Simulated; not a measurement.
# Sn4O4Gd4, PBE: a self-consistent calculation at fixed positions

Program: an electronic-structure code (development build), plane waves with its own PAW datasets. The cell is a known structure type with other elements put in, then strained and with its atoms displaced. It was generated, and needn't be a real material.

## Input

Lengths are in Å, energies in eV and positions fractional. Keys for the starting density, mixing and convergence are left out.

```yaml
crystal:
  lattice:
    - [7.099599, 0.197327, -0.118637]
    - [0.125349, 4.614462, 0.058097]
    - [-0.129611, 0.099918, 7.886429]
  atoms:
    - { symbol: Sn, position: [0.317273, 0.244939, 0.366306] }
    - { symbol: Sn, position: [0.201797, 0.792808, 0.920962] }
    - { symbol: Sn, position: [0.808771, 0.219462, 0.06501] }
    - { symbol: Sn, position: [0.756602, 0.745193, 0.594579] }
    - { symbol: O, position: [0.204917, 0.295756, 0.094916] }
    - { symbol: O, position: [0.303855, 0.737021, 0.607273] }
    - { symbol: O, position: [0.717578, 0.260387, 0.409703] }
    - { symbol: O, position: [0.840672, 0.673014, 0.925197] }
    - { symbol: Gd, position: [0.008573, 0.263636, 0.670509] }
    - { symbol: Gd, position: [0.50459, 0.743888, 0.218175] }
    - { symbol: Gd, position: [0.508793, 0.250089, 0.822659] }
    - { symbol: Gd, position: [0.994056, 0.735371, 0.299438] }
kpoints:
  mp_grid: { grid: [3, 4, 3], shift: [0.0, 0.0, 0.0] }
magnetization:
  spin_polarized: false
scf:
  occupations: { method: fermi_dirac }
  lower_state_search: "off"
hamiltonian:
  pseudopotentials: { kind: paw }
  xc: pbe
basis:
  ecutwfc: 420
```

## Result

- Free energy: -63664.1754 eV per cell, -5305.3480 eV per atom (its zero depends on the PAW datasets)
- Energy extrapolated to zero smearing: -63662.4789 eV per cell
- Valence electrons: 152
- k-points at the start of the run: 19
- Spin: not polarised

Electrons near each atom are the smooth valence density's integral over a sphere (radii in Å: Sn 1.40, O 0.95, Gd 1.40). The spheres may overlap, only waves up to 11 Å⁻¹ are summed, and the values aren't ionic charges.

| Atom | Electrons |
|---|---|
| Sn 1 | 12.30 |
| Sn 2 | 12.16 |
| Sn 3 | 12.26 |
| Sn 4 | 12.28 |
| O 5 | 5.44 |
| O 6 | 5.35 |
| O 7 | 5.38 |
| O 8 | 5.42 |
| Gd 9 | 15.88 |
| Gd 10 | 15.90 |
| Gd 11 | 15.84 |
| Gd 12 | 15.88 |

Long-wave Fourier components of the smooth valence density, as its integral over the cell times exp(-iG·r), in electrons:

| h k l | d, Å | Re | Im |
|---|---|---|---|
| 0 0 1 | 7.881 | 1.92 | -4.05 |
| 1 0 0 | 7.089 | 5.23 | 1.43 |
| 1 0 -1 | 5.362 | -2.30 | -6.23 |
| 1 0 1 | 5.183 | -7.80 | 1.48 |
| 0 1 0 | 4.608 | -2.77 | -0.54 |
| 0 1 1 | 4.025 | 17.5 | -2.47 |
| 1 1 0 | 3.965 | -2.04 | 2.35 |
| 0 0 2 | 3.941 | -13.7 | 2.58 |
| 0 1 -1 | 3.933 | -12.7 | -3.23 |
| 1 -1 0 | 3.769 | -1.76 | -5.92 |
| 1 1 1 | 3.548 | 17.5 | 5.45 |
| 2 0 0 | 3.544 | 3.32 | 9.30 |
| 1 1 -1 | 3.537 | 13.3 | -1.31 |
| 1 0 -2 | 3.495 | -5.13 | 16.9 |

This state isn't known to be the ground state.
